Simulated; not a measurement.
# N2Nb2Cr2, HSE06: a self-consistent calculation at fixed positions

Program: an electronic-structure code (development build), plane waves with its own PAW datasets. The cell is strained, with displaced atoms. It was generated, and needn't be a real material.

## Input

Lengths are in Å, energies in eV and positions fractional. Keys for the starting density, mixing and convergence are left out.

```yaml
crystal:
  lattice:
    - [3.000514, -0.01055, 0.011334]
    - [-0.01055, 3.001446, -0.016822]
    - [0.027584, -0.04094, 7.295323]
  atoms:
    - { symbol: "N", position: [0.00239, 0.502622, 0.347983] }
    - { symbol: "N", position: [0.502058, 0.996639, 0.649757] }
    - { symbol: Nb, position: [0.009055, 0.499413, 0.67072], spin: 1.0 }
    - { symbol: Nb, position: [0.501063, 0.0096, 0.332429], spin: 1.0 }
    - { symbol: Cr, position: [0.992147, 0.4972, 0.081639], spin: 3.0 }
    - { symbol: Cr, position: [0.501298, 0.00649, 0.91107], spin: 3.0 }
kpoints:
  mp_grid: { grid: [6, 6, 3], shift: [0, 0, 0] }
magnetization:
  spin_polarized: true
scf:
  occupations: { method: fermi_dirac }
hamiltonian:
  pseudopotentials: { kind: paw }
  xc: hse06
basis:
  ecutwfc: 420
```

## Result

- Free energy: -16633.2581 eV per cell, -2772.2097 eV per atom (its zero depends on the PAW datasets)
- Energy extrapolated to zero smearing: -16633.2294 eV per cell
- Valence electrons: 64
- k-points at the start of the run: 56
- Spin: collinear
- Total spin moment of the cell: about 0.1 μB

Electrons near each atom are the smooth valence density's integral over a sphere (radii in Å: N 1.02, Nb 1.40, Cr 1.40). The spheres may overlap, only waves up to 11 Å⁻¹ are summed, and the values aren't ionic charges. The spin moments are the program's own, from other spheres that don't overlap.

| Atom | Electrons | Spin moment, μB |
|---|---|---|
| N 1 | 5.23 | 0.02 |
| N 2 | 5.25 | -0.02 |
| Nb 3 | 11.84 | 0.30 |
| Nb 4 | 11.81 | -0.27 |
| Cr 5 | 14.01 | 1.87 |
| Cr 6 | 14.11 | -1.77 |

Long-wave Fourier components of the smooth valence density, as the integral over the cell of the density times exp(-iG·r), in electrons:

| h k l | d, Å | Re | Im |
|---|---|---|---|
| 0 0 1 | 7.295 | 5.76 | 0.59 |
| 0 0 2 | 3.647 | -1.00 | 0.60 |
| 0 1 0 | 3.001 | -0.03 | -0.86 |
| 1 0 0 | 3.000 | -0.02 | 0.20 |
| 0 1 -1 | 2.787 | -0.14 | -3.75 |
| 1 0 1 | 2.782 | 0.80 | -2.83 |
| 1 0 -1 | 2.768 | -0.11 | 4.03 |
| 0 1 1 | 2.765 | -0.55 | 3.11 |
| 0 0 3 | 2.432 | 14.9 | -0.24 |
| 0 1 -2 | 2.330 | -0.79 | -16.6 |
| 1 0 2 | 2.326 | 0.46 | -16.1 |
| 1 0 -2 | 2.309 | 0.30 | 16.7 |
| 0 1 2 | 2.305 | 0.04 | 16.3 |
| 1 -1 0 | 2.129 | -26.9 | -0.34 |

This state isn't known to be the ground state. A hybrid can settle in a wrong state on a partly filled d or f shell, so these values are doubtful.
